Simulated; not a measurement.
# Ba2CaPO6, r2SCAN: a self-consistent calculation at fixed positions

Program: an electronic-structure code (development build), plane waves with its own PAW datasets. The cell is a known structure type with other elements put in, then strained and with its atoms displaced. It was generated, and needn't be a real material.

## Input

Lengths are in Å, energies in eV and positions fractional. Keys for the starting density, mixing and convergence are left out.

```yaml
crystal:
  lattice:
    - [0.004142, 4.050258, 4.057385]
    - [4.063363, 0.006802, 4.054725]
    - [4.076439, 4.060674, -0.006274]
  atoms:
    - { symbol: Ba, position: [0.247225, 0.253888, 0.252474] }
    - { symbol: Ba, position: [0.759078, 0.742377, 0.751654] }
    - { symbol: Ca, position: [0.002119, 0.993045, 0.004985] }
    - { symbol: P, position: [0.501723, 0.503031, 0.492323] }
    - { symbol: O, position: [0.728411, 0.268896, 0.268518] }
    - { symbol: O, position: [0.275323, 0.730261, 0.265888] }
    - { symbol: O, position: [0.274651, 0.718218, 0.733099] }
    - { symbol: O, position: [0.73518, 0.265126, 0.726629] }
    - { symbol: O, position: [0.256689, 0.274955, 0.737452] }
    - { symbol: O, position: [0.727372, 0.727692, 0.267529] }
kpoints:
  mp_grid: { grid: [4, 4, 4], shift: [0.5, 0.0, 0.5] }
magnetization:
  spin_polarized: false
scf:
  occupations: { method: fermi_dirac }
  lower_state_search: "off"
hamiltonian:
  pseudopotentials: { kind: paw }
  xc: r2scan
basis:
  ecutwfc: 500
```

## Result

- Free energy: -17931.3964 eV per cell, -1793.1396 eV per atom (its zero depends on the PAW datasets)
- Energy extrapolated to zero smearing: -17931.2997 eV per cell
- Valence electrons: 71
- k-points at the start of the run: 32
- Spin: not polarised

Electrons near each atom are the smooth valence density's integral over a sphere (radii in Å: Ba 1.40, Ca 1.40, P 1.39, O 0.95). The spheres may overlap, only waves up to 11 Å⁻¹ are summed, and the values aren't ionic charges.

| Atom | Electrons |
|---|---|
| Ba 1 | 7.40 |
| Ba 2 | 7.40 |
| Ca 3 | 8.98 |
| P 4 | 6.13 |
| O 5 | 5.69 |
| O 6 | 5.72 |
| O 7 | 5.69 |
| O 8 | 5.67 |
| O 9 | 5.67 |
| O 10 | 5.72 |

Long-wave Fourier components of the smooth valence density, as its integral over the cell times exp(-iG·r), in electrons:

| h k l | d, Å | Re | Im |
|---|---|---|---|
| 0 0 1 | 4.699 | 1.02 | -0.39 |
| 1 1 1 | 4.689 | 0.18 | -0.15 |
| 1 0 0 | 4.683 | 1.14 | -0.07 |
| 0 1 0 | 4.679 | -0.34 | 0.30 |
| 0 1 1 | 4.068 | 9.61 | -0.04 |
| 1 1 0 | 4.059 | 9.53 | -0.07 |
| 1 0 1 | 4.052 | 9.56 | 0.43 |
| 1 1 2 | 2.877 | 4.80 | -0.63 |
| 1 0 -1 | 2.877 | 4.70 | -1.06 |
| 1 2 1 | 2.870 | 4.97 | -0.37 |
| 0 1 -1 | 2.869 | 4.68 | 0.88 |
| 2 1 1 | 2.866 | 4.78 | -0.60 |
| 1 -1 0 | 2.865 | 4.81 | 0.84 |
| 0 1 2 | 2.456 | 5.57 | -0.14 |

This state isn't known to be the ground state.
